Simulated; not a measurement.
# O7Si2Ni2, a composed functional: a self-consistent calculation at fixed positions

Program: an electronic-structure code (development build), plane waves with its own PAW datasets. The cell is a known structure type with other elements put in, at an estimated volume. It was generated, and needn't be a real material.

## Input

Lengths are in Å, energies in eV and positions fractional. Keys for the starting density, mixing and convergence are left out.

```yaml
crystal:
  lattice:
    - [3.05644921, 3.94915192, 0.0]
    - [3.05644921, -3.94915192, 0.0]
    - [1.0603892, 0.0, -4.29126612]
  atoms:
    - { symbol: O, position: [0.395, 0.065, 0.292] }
    - { symbol: O, position: [0.935, 0.605, 0.708] }
    - { symbol: O, position: [0.605, 0.935, 0.708] }
    - { symbol: O, position: [0.065, 0.395, 0.292] }
    - { symbol: Si, position: [0.23, 0.23, 0.108] }
    - { symbol: Si, position: [0.77, 0.77, 0.892] }
    - { symbol: O, position: [0.406, 0.406, 0.761] }
    - { symbol: O, position: [0.594, 0.594, 0.239] }
    - { symbol: O, position: [0.0, 0.0, 0.0] }
    - { symbol: Ni, position: [0.303, 0.697, 0.5] }
    - { symbol: Ni, position: [0.697, 0.303, 0.5] }
kpoints:
  mp_grid: { grid: [4, 4, 4], shift: [0.5, 0.5, 0.5] }
magnetization:
  spin_polarized: false
scf:
  occupations: { method: fermi_dirac }
  lower_state_search: "off"
hamiltonian:
  pseudopotentials: { kind: paw }
  xc: { exchange: { rpw86: 0.65, slater: 0.35 }, correlation: lyp }
basis:
  ecutwfc: 420
```

## Result

- Free energy: -16862.1457 eV per cell, -1532.9223 eV per atom (its zero depends on the PAW datasets)
- Energy extrapolated to zero smearing: -16862.0444 eV per cell
- Valence electrons: 86
- k-points at the start of the run: 20
- Spin: not polarised

Electrons near each atom are the smooth valence density's integral over a sphere (radii in Å: O 0.95, Si 1.40, Ni 1.38). The spheres may overlap, only waves up to 11 Å⁻¹ are summed, and the values aren't ionic charges.

| Atom | Electrons |
|---|---|
| O 1 | 5.91 |
| O 2 | 5.91 |
| O 3 | 5.91 |
| O 4 | 5.91 |
| Si 5 | 8.25 |
| Si 6 | 8.25 |
| O 7 | 5.84 |
| O 8 | 5.84 |
| O 9 | 6.04 |
| Ni 10 | 18.45 |
| Ni 11 | 18.45 |

Long-wave Fourier components of the smooth valence density, as its integral over the cell times exp(-iG·r), in electrons:

| h k l | d, Å | Re | Im |
|---|---|---|---|
| 0 1 0 | 4.744 | -11.8 | 0.00 |
| 1 0 0 | 4.744 | -11.8 | 0.00 |
| 0 0 1 | 4.291 | -27.0 | 0.00 |
| 1 -1 0 | 3.949 | -14.6 | 0.00 |
| 0 1 1 | 3.538 | 7.87 | 0.00 |
| 1 0 1 | 3.538 | 7.87 | 0.00 |
| 1 1 0 | 2.967 | 15.4 | 0.00 |
| 0 1 -1 | 2.916 | 17.3 | 0.00 |
| 1 0 -1 | 2.916 | 17.3 | 0.00 |
| 1 -1 1 | 2.906 | 29.3 | 0.00 |
| 1 -1 -1 | 2.906 | 29.3 | 0.00 |
| 1 1 1 | 2.771 | -30.2 | 0.00 |
| 1 -2 0 | 2.407 | 15.8 | 0.00 |
| 2 -1 0 | 2.407 | 15.8 | 0.00 |

This state isn't known to be the ground state.
